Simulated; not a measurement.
# Mo2InAl8Cs, r2SCAN: a self-consistent calculation at fixed positions

Program: an electronic-structure code (development build), plane waves with its own PAW datasets. The cell is a known structure type with other elements put in, at an estimated volume. It was generated, and needn't be a real material.

## Input

Lengths are in Å, energies in eV and positions fractional. Keys for the starting density, mixing and convergence are left out.

```yaml
crystal:
  lattice:
    - [6.471178, 0.0, 0.0]
    - [-3.235589, 5.604205, 0.0]
    - [0.0, 0.0, 8.480281]
  atoms:
    - { symbol: Mo, position: [0.3333, 0.6667, 0.24013] }
    - { symbol: Mo, position: [0.6667, 0.3333, 0.75987] }
    - { symbol: In, position: [0.0, 0.0, 0.0] }
    - { symbol: Al, position: [0.3333, 0.6667, 0.4935] }
    - { symbol: Al, position: [0.6667, 0.3333, 0.5065] }
    - { symbol: Cs, position: [0.0, 0.0, 0.5] }
    - { symbol: Al, position: [0.151, 0.302, 0.1738] }
    - { symbol: Al, position: [0.698, 0.849, 0.1738] }
    - { symbol: Al, position: [0.151, 0.849, 0.1738] }
    - { symbol: Al, position: [0.302, 0.151, 0.8262] }
    - { symbol: Al, position: [0.849, 0.698, 0.8262] }
    - { symbol: Al, position: [0.849, 0.151, 0.8262] }
kpoints:
  mp_grid: { grid: [3, 3, 2], shift: [0.0, 0.0, 0.5] }
magnetization:
  spin_polarized: false
scf:
  occupations: { method: fermi_dirac }
  lower_state_search: "off"
hamiltonian:
  pseudopotentials: { kind: paw }
  xc: r2scan
basis:
  ecutwfc: 500
```

## Result

- Free energy: -25528.9866 eV per cell, -2127.4156 eV per atom (its zero depends on the PAW datasets)
- Energy extrapolated to zero smearing: -25528.8436 eV per cell
- Valence electrons: 74
- k-points at the start of the run: 6
- Spin: not polarised

Electrons near each atom are the smooth valence density's integral over a sphere (radii in Å: Mo 1.40, In 1.40, Al 1.40, Cs 1.40). The spheres may overlap, only waves up to 11 Å⁻¹ are summed, and the values aren't ionic charges.

| Atom | Electrons |
|---|---|
| Mo 1 | 13.58 |
| Mo 2 | 13.58 |
| In 3 | 12.75 |
| Al 4 | 2.10 |
| Al 5 | 2.10 |
| Cs 6 | 6.78 |
| Al 7 | 2.70 |
| Al 8 | 2.70 |
| Al 9 | 2.71 |
| Al 10 | 2.70 |
| Al 11 | 2.70 |
| Al 12 | 2.71 |

Long-wave Fourier components of the smooth valence density, as its integral over the cell times exp(-iG·r), in electrons:

| h k l | d, Å | Re | Im |
|---|---|---|---|
| 0 0 1 | 8.480 | 7.86 | 0.00 |
| 0 1 0 | 5.604 | 6.52 | 0.00 |
| 1 0 0 | 5.604 | 6.52 | 0.00 |
| 1 -1 0 | 5.604 | 6.51 | 0.00 |
| 0 1 1 | 4.676 | 27.6 | 0.00 |
| 0 1 -1 | 4.676 | -14.5 | 0.00 |
| 1 0 1 | 4.676 | -14.5 | 0.00 |
| 1 0 -1 | 4.676 | 27.6 | 0.00 |
| 1 -1 1 | 4.676 | 27.6 | 0.00 |
| 1 -1 -1 | 4.676 | -14.5 | 0.00 |
| 0 0 2 | 4.240 | -8.30 | 0.00 |
| 1 0 2 | 3.381 | 17.3 | 0.00 |
| 1 0 -2 | 3.381 | 21.7 | 0.00 |
| 0 1 2 | 3.381 | 21.7 | 0.00 |

This state isn't known to be the ground state.
